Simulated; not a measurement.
# ErAsCu2Pr2O4, r2SCAN: a self-consistent calculation at fixed positions

Program: an electronic-structure code (development build), plane waves with its own PAW datasets. The cell is a stack of two films. It was generated, and needn't be a real material.

## Input

Lengths are in Å, energies in eV and positions fractional. Keys for the starting density, mixing and convergence are left out.

```yaml
crystal:
  lattice:
    - [3.860717, -0.031803, 0.123371]
    - [1.957899, -3.500808, 0.095407]
    - [0.460112, -0.145222, 14.521349]
  atoms:
    - { symbol: Er, position: [0.969426, 0.464257, 0.06602] }
    - { symbol: As, position: [0.645802, 0.085055, 0.186267] }
    - { symbol: Cu, position: [0.135505, 0.025445, 0.302695] }
    - { symbol: Cu, position: [0.80504, 0.633263, 0.662534] }
    - { symbol: Pr, position: [0.452744, 0.322252, 0.492011] }
    - { symbol: Pr, position: [0.124801, 0.067611, 0.855228] }
    - { symbol: O, position: [0.138441, 0.042575, 0.425837] }
    - { symbol: O, position: [0.802356, 0.673055, 0.794553] }
    - { symbol: O, position: [0.816002, 0.673279, 0.550115] }
    - { symbol: O, position: [0.479787, 0.340849, 0.914062] }
kpoints:
  mp_grid: { grid: [5, 5, 2], shift: [0.5, 0.0, 0.0] }
magnetization:
  spin_polarized: false
scf:
  occupations: { method: fermi_dirac, width: 0.0614 }
  lower_state_search: standard
hamiltonian:
  pseudopotentials: { kind: paw }
  xc: r2scan
basis:
  ecutwfc: 500
```

## Result

- Free energy: -46401.7405 eV per cell, -4640.1741 eV per atom (its zero depends on the PAW datasets)
- Energy extrapolated to zero smearing: -46401.5246 eV per cell
- Valence electrons: 125
- k-points at the start of the run: 26
- Spin: not polarised

Electrons near each atom are the smooth valence density's integral over a sphere (radii in Å: Er 1.40, As 1.40, Cu 1.40, Pr 1.40, O 0.95). The spheres may overlap, only waves up to 11 Å⁻¹ are summed, and the values aren't ionic charges.

| Atom | Electrons |
|---|---|
| Er 1 | 19.97 |
| As 2 | 14.12 |
| Cu 3 | 18.70 |
| Cu 4 | 19.44 |
| Pr 5 | 10.38 |
| Pr 6 | 10.42 |
| O 7 | 5.72 |
| O 8 | 5.69 |
| O 9 | 5.87 |
| O 10 | 5.64 |

Long-wave Fourier components of the smooth valence density, as its integral over the cell times exp(-iG·r), in electrons:

| h k l | d, Å | Re | Im |
|---|---|---|---|
| 0 0 1 | 14.497 | 0.53 | -6.89 |
| 0 0 2 | 7.249 | -4.54 | -8.72 |
| 0 0 3 | 4.832 | -0.76 | 1.07 |
| 0 0 4 | 3.624 | -7.06 | -9.60 |
| 0 1 0 | 3.484 | -0.35 | -5.82 |
| 0 1 1 | 3.402 | -28.9 | -38.7 |
| 1 1 0 | 3.395 | -23.8 | -14.9 |
| 0 1 -1 | 3.373 | 12.2 | 15.3 |
| 1 1 1 | 3.354 | -3.41 | -13.4 |
| 1 0 0 | 3.351 | 24.1 | 12.7 |
| 1 0 1 | 3.299 | -11.6 | -1.84 |
| 1 1 -1 | 3.259 | -6.57 | 20.3 |
| 1 0 -1 | 3.233 | 23.0 | 4.37 |
| 0 1 2 | 3.164 | -12.8 | 19.5 |

This state isn't known to be the ground state.
